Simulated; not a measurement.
# NClSr2, PBE: a self-consistent calculation at fixed positions

Program: an electronic-structure code (development build), plane waves with its own PAW datasets. The cell is strained, with displaced atoms. It was generated, and needn't be a real material.

## Input

Lengths are in Å, energies in eV and positions fractional. Keys for the starting density, mixing and convergence are left out.

```yaml
crystal:
  lattice:
    - [2.02782, 3.197352, 0.047985]
    - [-1.922127, 3.13633, -0.00396]
    - [0.057822, -2.065695, 6.732258]
  atoms:
    - { symbol: "N", position: [0.529502, 0.537738, 0.490305] }
    - { symbol: Cl, position: [0.99262, 0.016001, 0.007715] }
    - { symbol: Sr, position: [0.205422, 0.260056, 0.714558] }
    - { symbol: Sr, position: [0.735532, 0.768179, 0.305543] }
kpoints:
  mp_grid: { grid: [5, 6, 3], shift: [0.0, 0.5, 0.0] }
magnetization:
  spin_polarized: false
scf:
  occupations: { method: methfessel_paxton, width: 0.0488 }
  lower_state_search: "off"
hamiltonian:
  pseudopotentials: { kind: paw }
  xc: pbe
basis:
  ecutwfc: 420
```

## Result

- Free energy: -8556.8887 eV per cell, -2139.2222 eV per atom (its zero depends on the PAW datasets)
- Energy extrapolated to zero smearing: -8556.8887 eV per cell
- Valence electrons: 32
- k-points at the start of the run: 45
- Spin: not polarised

Electrons near each atom are the smooth valence density's integral over a sphere (radii in Å: N 1.02, Cl 1.28, Sr 1.40). The spheres may overlap, only waves up to 11 Å⁻¹ are summed, and the values aren't ionic charges.

| Atom | Electrons |
|---|---|
| N 1 | 4.75 |
| Cl 2 | 6.31 |
| Sr 3 | 8.15 |
| Sr 4 | 8.34 |

Long-wave Fourier components of the smooth valence density, as its integral over the cell times exp(-iG·r), in electrons:

| h k l | d, Å | Re | Im |
|---|---|---|---|
| 0 0 1 | 6.745 | -3.51 | -0.34 |
| 0 0 2 | 3.372 | -0.91 | 1.21 |
| 1 0 0 | 3.368 | 1.20 | 1.16 |
| 0 1 0 | 3.252 | 0.45 | 0.53 |
| 1 0 -1 | 3.193 | -2.07 | -2.98 |
| 0 1 -1 | 3.154 | -2.23 | -1.04 |
| 1 1 -1 | 3.121 | 1.99 | 1.96 |
| 1 1 0 | 3.032 | -2.52 | -2.56 |
| 1 0 1 | 2.861 | 14.9 | 0.53 |
| 0 1 1 | 2.746 | 14.2 | -2.26 |
| 1 1 -2 | 2.668 | 12.7 | 0.00 |
| 0 1 -2 | 2.578 | 3.85 | 1.15 |
| 1 0 -2 | 2.565 | 3.10 | 2.28 |
| 1 1 1 | 2.509 | 2.75 | 0.86 |

This state isn't known to be the ground state.
